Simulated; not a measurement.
# Os4Th2, PBE: a self-consistent calculation at fixed positions

Program: an electronic-structure code (development build), plane waves with its own PAW datasets. The cell matches entry 1539218 of the Crystallography Open Database, at 0.986 times its volume per atom.

## Input

Lengths are in Å, energies in eV and positions fractional. Keys for the starting density, mixing and convergence are left out.

```yaml
crystal:
  lattice:
    - [0.0, 3.833896, 3.833896]
    - [3.833896, 0.0, 3.833896]
    - [3.833896, 3.833896, 0.0]
  atoms:
    - { symbol: Os, position: [0.625, 0.625, 0.625] }
    - { symbol: Os, position: [0.125, 0.625, 0.625] }
    - { symbol: Os, position: [0.625, 0.625, 0.125] }
    - { symbol: Os, position: [0.625, 0.125, 0.625] }
    - { symbol: Th, position: [0.0, 0.0, 0.0] }
    - { symbol: Th, position: [0.25, 0.25, 0.25] }
kpoints:
  mp_grid: { grid: [4, 4, 4], shift: [0.0, 0.0, 0.0] }
magnetization:
  spin_polarized: false
scf:
  occupations: { method: fermi_dirac, width: 0.1107 }
  lower_state_search: "off"
hamiltonian:
  pseudopotentials: { kind: paw }
  xc: pbe
basis:
  ecutwfc: 420
```

## Result

- Free energy: -72007.0098 eV per cell, -12001.1683 eV per atom (its zero depends on the PAW datasets)
- Energy extrapolated to zero smearing: -72006.9044 eV per cell
- Valence electrons: 88
- k-points at the start of the run: 8
- Spin: not polarised

Electrons near each atom are the smooth valence density's integral over a sphere (radii in Å: Os 1.40, Th 1.40). The spheres may overlap, only waves up to 11 Å⁻¹ are summed, and the values aren't ionic charges.

| Atom | Electrons |
|---|---|
| Os 1 | 15.00 |
| Os 2 | 15.00 |
| Os 3 | 15.00 |
| Os 4 | 15.00 |
| Th 5 | 8.75 |
| Th 6 | 8.75 |

Long-wave Fourier components of the smooth valence density, as its integral over the cell times exp(-iG·r), in electrons:

| h k l | d, Å | Re | Im |
|---|---|---|---|
| 0 0 1 | 4.427 | -10.3 | 10.3 |
| 0 1 0 | 4.427 | -10.3 | 10.3 |
| 1 0 0 | 4.427 | -10.3 | 10.3 |
| 1 1 1 | 4.427 | -10.3 | -10.3 |
| 0 1 -1 | 2.711 | 5.92 | 0.00 |
| 1 0 -1 | 2.711 | 5.92 | 0.00 |
| 1 1 2 | 2.711 | 5.92 | 0.00 |
| 1 2 1 | 2.711 | 5.92 | 0.00 |
| 1 -1 0 | 2.711 | 5.92 | 0.00 |
| 2 1 1 | 2.711 | 5.92 | 0.00 |
| 0 1 2 | 2.312 | 11.1 | 11.1 |
| 0 2 1 | 2.312 | 11.1 | 11.1 |
| 1 0 2 | 2.312 | 11.1 | 11.1 |
| 1 1 -1 | 2.312 | 11.1 | -11.1 |

This state isn't known to be the ground state.
